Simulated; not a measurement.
# V2O2, PBE +U: a self-consistent calculation at fixed positions

Program: an electronic-structure code (development build), plane waves with its own PAW datasets. The cell is a known structure type with other elements put in, at an estimated volume. It was generated, and needn't be a real material.

## Input

Lengths are in Å, energies in eV and positions fractional. Keys for the starting density, mixing and convergence are left out.

```yaml
crystal:
  lattice:
    - [2.15256551, 2.15256551, 0.0]
    - [-2.15256551, 2.15256551, 0.0]
    - [0.0, 0.0, 4.30513101]
  atoms:
    - { symbol: V, position: [0.0, 0.0, 0.0], spin: 3.0 }
    - { symbol: V, position: [0.5, 0.5, 0.5], spin: -3.0 }
    - { symbol: O, position: [0.0, 0.0, 0.5] }
    - { symbol: O, position: [0.5, 0.5, 0.0] }
kpoints:
  mp_grid: { grid: [6, 6, 4], shift: [0.5, 0.5, 0.0] }
magnetization:
  spin_polarized: true
scf:
  occupations: { method: fermi_dirac }
hamiltonian:
  pseudopotentials: { kind: paw }
  xc: pbe
  hubbard:
    projectors: all-electron-ortho-atomic
    sites: [{ species: V, l: d, u_eff: 5.34 }]
basis:
  ecutwfc: 420
```

## Result

- Free energy: -6957.0461 eV per cell, -1739.2615 eV per atom (its zero depends on the PAW datasets)
- Energy extrapolated to zero smearing: -6957.0461 eV per cell
- Valence electrons: 38
- k-points at the start of the run: 18
- Spin: collinear
- Total spin moment of the cell: about 0.0 μB

Electrons near each atom are the smooth valence density's integral over a sphere (radii in Å: V 1.40, O 0.95). The spheres may overlap, only waves up to 11 Å⁻¹ are summed, and the values aren't ionic charges. The spin moments are the program's own, from other spheres that don't overlap.

| Atom | Electrons | Spin moment, μB |
|---|---|---|
| V 1 | 12.38 | 2.25 |
| V 2 | 12.38 | -2.25 |
| O 3 | 5.81 | -0.02 |
| O 4 | 5.81 | 0.02 |

Long-wave Fourier components of the smooth valence density, as its integral over the cell times exp(-iG·r), in electrons:

| h k l | d, Å | Re | Im |
|---|---|---|---|
| 0 1 1 | 2.486 | 6.70 | 0.00 |
| 0 1 -1 | 2.486 | 6.70 | 0.00 |
| 1 0 1 | 2.486 | 6.70 | 0.00 |
| 1 0 -1 | 2.486 | 6.70 | 0.00 |
| 1 1 0 | 2.153 | 19.3 | 0.00 |
| 1 -1 0 | 2.153 | 19.3 | 0.00 |
| 0 0 2 | 2.153 | 19.3 | 0.00 |
| 0 2 0 | 1.522 | 11.6 | 0.00 |
| 2 0 0 | 1.522 | 11.6 | 0.00 |
| 1 1 2 | 1.522 | 11.6 | 0.00 |
| 1 1 -2 | 1.522 | 11.6 | 0.00 |
| 1 -1 2 | 1.522 | 11.6 | 0.00 |
| 1 -1 -2 | 1.522 | 11.6 | 0.00 |
| 1 2 1 | 1.298 | 3.06 | 0.00 |

This state isn't known to be the ground state.
